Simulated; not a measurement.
# Bi2Sn2O8, a composed functional: a self-consistent calculation at fixed positions

Program: an electronic-structure code (development build), plane waves with its own PAW datasets. The cell is a known structure type with other elements put in, at an estimated volume. It was generated, and needn't be a real material.

## Input

Lengths are in Å, energies in eV and positions fractional. Keys for the starting density, mixing and convergence are left out.

```yaml
crystal:
  lattice:
    - [0.0, 4.785287, 0.0]
    - [5.347743, 0.0, 0.0]
    - [-1.556317, 2.392643, -5.690954]
  atoms:
    - { symbol: Bi, position: [0.7625, 0.75, 0.5] }
    - { symbol: Bi, position: [0.2375, 0.25, 0.5] }
    - { symbol: Sn, position: [0.0, 0.0, 0.0] }
    - { symbol: Sn, position: [0.5, 0.5, 0.0] }
    - { symbol: O, position: [0.996, 0.966, 0.69] }
    - { symbol: O, position: [0.186, 0.534, 0.31] }
    - { symbol: O, position: [0.004, 0.034, 0.31] }
    - { symbol: O, position: [0.814, 0.466, 0.69] }
    - { symbol: O, position: [0.354, 0.178, 0.876] }
    - { symbol: O, position: [0.73, 0.322, 0.124] }
    - { symbol: O, position: [0.646, 0.822, 0.124] }
    - { symbol: O, position: [0.27, 0.678, 0.876] }
kpoints:
  mp_grid: { grid: [4, 4, 3], shift: [0.5, 0.5, 0.0] }
magnetization:
  spin_polarized: false
scf:
  occupations: { method: fermi_dirac, width: 0.0461 }
  lower_state_search: "off"
hamiltonian:
  pseudopotentials: { kind: paw }
  xc: { exchange: b88, correlation: pbe }
basis:
  ecutwfc: 420
```

## Result

- Free energy: -41510.4959 eV per cell, -3459.2080 eV per atom (its zero depends on the PAW datasets)
- Energy extrapolated to zero smearing: -41510.4602 eV per cell
- Valence electrons: 106
- k-points at the start of the run: 24
- Spin: not polarised

Electrons near each atom are the smooth valence density's integral over a sphere (radii in Å: Bi 1.40, Sn 1.40, O 0.95). The spheres may overlap, only waves up to 11 Å⁻¹ are summed, and the values aren't ionic charges.

| Atom | Electrons |
|---|---|
| Bi 1 | 12.86 |
| Bi 2 | 12.86 |
| Sn 3 | 13.54 |
| Sn 4 | 13.54 |
| O 5 | 5.80 |
| O 6 | 5.80 |
| O 7 | 5.80 |
| O 8 | 5.80 |
| O 9 | 5.76 |
| O 10 | 5.76 |
| O 11 | 5.76 |
| O 12 | 5.76 |

Long-wave Fourier components of the smooth valence density, as its integral over the cell times exp(-iG·r), in electrons:

| h k l | d, Å | Re | Im |
|---|---|---|---|
| 0 0 1 | 5.691 | 6.77 | 0.00 |
| 1 0 0 | 4.411 | 8.56 | 0.00 |
| 1 0 1 | 4.411 | -8.56 | 0.00 |
| 1 1 0 | 3.536 | 7.53 | 0.00 |
| 1 -1 1 | 3.536 | 7.53 | 0.00 |
| 1 1 1 | 3.195 | 33.6 | 0.00 |
| 1 -1 0 | 3.195 | 33.6 | 0.00 |
| 1 0 2 | 2.973 | 13.8 | 0.00 |
| 1 0 -1 | 2.973 | -13.8 | 0.00 |
| 0 0 2 | 2.845 | 17.8 | 0.00 |
| 1 1 -1 | 2.842 | 24.6 | 0.00 |
| 1 -1 2 | 2.842 | 24.6 | 0.00 |
| 0 2 -1 | 2.624 | 12.4 | 0.00 |
| 0 2 0 | 2.579 | 5.62 | 0.00 |

This state isn't known to be the ground state.
